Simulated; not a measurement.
# PdO2Cu2IrMn3N, a composed functional +U: a self-consistent calculation at fixed positions

Program: an electronic-structure code (development build), plane waves with its own PAW datasets. The cell is a stack of two films. It was generated, and needn't be a real material.

## Input

Lengths are in Å, energies in eV and positions fractional. Keys for the starting density, mixing and convergence are left out.

```yaml
crystal:
  lattice:
    - [3.91627, -0.018378, -0.055122]
    - [0.015136, -3.258915, -0.007649]
    - [-0.127857, 0.021543, 9.384882]
  atoms:
    - { symbol: Pd, position: [0.561612, 0.993787, 0.212625], spin: 1.0 }
    - { symbol: O, position: [0.570887, 0.495521, 0.33436], spin: 0.0 }
    - { symbol: O, position: [0.572445, 0.461818, 0.096953], spin: 0.0 }
    - { symbol: Cu, position: [0.077998, 0.459286, 0.328724], spin: 1.0 }
    - { symbol: Cu, position: [0.057325, 0.492672, 0.09203], spin: 1.0 }
    - { symbol: Ir, position: [0.808372, 0.387523, 0.838964], spin: 1.0 }
    - { symbol: Mn, position: [0.819961, 0.840284, 0.596931], spin: 4.5 }
    - { symbol: Mn, position: [0.336831, 0.844578, 0.83421], spin: 4.5 }
    - { symbol: Mn, position: [0.320801, 0.347743, 0.609522], spin: 4.5 }
    - { symbol: "N", position: [0.315463, 0.845699, 0.607347], spin: 0.0 }
kpoints:
  mp_grid: { grid: [5, 6, 2], shift: [0.0, 0.0, 0.5] }
magnetization:
  spin_polarized: true
scf:
  occupations: { method: gaussian, width: 0.2706 }
hamiltonian:
  pseudopotentials: { kind: paw }
  xc: { exchange: r2scan, correlation: pbe }
  hubbard:
    projectors: all-electron-ortho-atomic
    sites:
      - { species: Cu, l: d, u_eff: 1.58 }
      - { species: Ir, l: d, u_eff: 1.77 }
      - { species: Mn, l: d, u_eff: 3.5 }
      - { species: Pd, l: d, u_eff: 1.35 }
basis:
  ecutwfc: 500
```

## Result

- Free energy: -45413.3734 eV per cell, -4541.3373 eV per atom (its zero depends on the PAW datasets)
- Energy extrapolated to zero smearing: -45413.3282 eV per cell
- Valence electrons: 135
- k-points at the start of the run: 30
- Spin: collinear
- Total spin moment of the cell: about 5.4 μB

Electrons near each atom are the smooth valence density's integral over a sphere (radii in Å: Pd 1.40, O 0.95, Cu 1.40, Ir 1.40, Mn 1.40, N 1.02). The spheres may overlap, only waves up to 11 Å⁻¹ are summed, and the values aren't ionic charges. The spin moments are the program's own, from other spheres that don't overlap.

| Atom | Electrons | Spin moment, μB |
|---|---|---|
| Pd 1 | 18.00 | 0.03 |
| O 2 | 5.76 | 0.00 |
| O 3 | 5.79 | 0.01 |
| Cu 4 | 18.88 | -0.01 |
| Cu 5 | 18.98 | 0.00 |
| Ir 6 | 16.24 | 0.14 |
| Mn 7 | 14.75 | 3.66 |
| Mn 8 | 14.54 | 3.97 |
| Mn 9 | 16.44 | -2.74 |
| N 10 | 5.75 | 0.04 |

Long-wave Fourier components of the smooth valence density, as its integral over the cell times exp(-iG·r), in electrons:

| h k l | d, Å | Re | Im |
|---|---|---|---|
| 0 0 1 | 9.382 | 1.68 | -4.94 |
| 0 0 2 | 4.691 | -20.9 | -13.6 |
| 1 0 0 | 3.915 | 4.20 | -5.93 |
| 1 0 -1 | 3.649 | 1.65 | 8.92 |
| 1 0 1 | 3.578 | 2.14 | -1.05 |
| 0 1 0 | 3.259 | -27.0 | -0.02 |
| 0 0 3 | 3.127 | -3.66 | 15.4 |
| 0 1 -1 | 3.083 | 0.39 | -16.0 |
| 0 1 1 | 3.074 | -14.0 | 12.8 |
| 1 0 -2 | 3.047 | 11.2 | -5.17 |
| 1 0 2 | 2.966 | 8.74 | 1.87 |
| 0 1 -2 | 2.682 | -8.03 | 7.33 |
| 0 1 2 | 2.671 | -3.17 | -4.24 |
| 1 1 0 | 2.516 | -28.9 | 5.30 |

This state isn't known to be the ground state.
